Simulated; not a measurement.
# Ge2Ag2La2, r2SCAN: a self-consistent calculation at fixed positions

Program: an electronic-structure code (development build), plane waves with its own PAW datasets. The cell matches entry 1509369 of the Crystallography Open Database, at 0.980 times its volume per atom.

## Input

Lengths are in Å, energies in eV and positions fractional. Keys for the starting density, mixing and convergence are left out.

```yaml
crystal:
  lattice:
    - [4.52760673, 0.0, 0.0]
    - [-2.26380336, 3.92102244, 0.0]
    - [0.0, 0.0, 7.84303805]
  atoms:
    - { symbol: Ge, position: [0.3333, 0.6667, 0.4582] }
    - { symbol: Ge, position: [0.6666, 0.3333, 0.9582] }
    - { symbol: Ag, position: [0.3333, 0.6667, 0.0014] }
    - { symbol: Ag, position: [0.6666, 0.3333, 0.5014] }
    - { symbol: La, position: [0.0, 0.0, 0.25] }
    - { symbol: La, position: [0.0, 0.0, 0.75] }
kpoints:
  mp_grid: { grid: [5, 5, 3], shift: [0.0, 0.0, 0.5] }
magnetization:
  spin_polarized: false
scf:
  occupations: { method: cold, width: 0.0148 }
  lower_state_search: "off"
hamiltonian:
  pseudopotentials: { kind: paw }
  xc: r2scan
basis:
  ecutwfc: 500
```

## Result

- Free energy: -36347.2593 eV per cell, -6057.8765 eV per atom (its zero depends on the PAW datasets)
- Energy extrapolated to zero smearing: -36347.2593 eV per cell
- Valence electrons: 88
- k-points at the start of the run: 24
- Spin: not polarised

Electrons near each atom are the smooth valence density's integral over a sphere (radii in Å: Ge 1.40, Ag 1.40, La 1.40). The spheres may overlap, only waves up to 11 Å⁻¹ are summed, and the values aren't ionic charges.

| Atom | Electrons |
|---|---|
| Ge 1 | 13.09 |
| Ge 2 | 13.09 |
| Ag 3 | 18.24 |
| Ag 4 | 18.24 |
| La 5 | 8.19 |
| La 6 | 8.19 |

Long-wave Fourier components of the smooth valence density, as the integral over the cell of the density times exp(-iG·r), in electrons:

| h k l | d, Å | Re | Im |
|---|---|---|---|
| 0 0 2 | 3.921 | 37.2 | 10.7 |
| 1 -1 0 | 3.921 | -14.4 | -0.01 |
| 1 0 0 | 3.921 | -14.4 | -0.01 |
| 0 1 0 | 3.921 | -14.4 | 0.00 |
| 1 -1 1 | 3.507 | 5.05 | 6.48 |
| 1 -1 -1 | 3.507 | -5.05 | 6.48 |
| 1 0 1 | 3.507 | -5.05 | -6.48 |
| 1 0 -1 | 3.507 | 5.05 | -6.48 |
| 0 1 1 | 3.507 | 5.05 | 6.48 |
| 0 1 -1 | 3.507 | -5.05 | 6.48 |
| 1 0 2 | 2.773 | -26.7 | -4.46 |
| 1 0 -2 | 2.773 | -26.7 | 4.45 |
| 1 -1 2 | 2.773 | -26.7 | -4.46 |
| 1 -1 -2 | 2.773 | -26.7 | 4.45 |

This state isn't known to be the ground state.
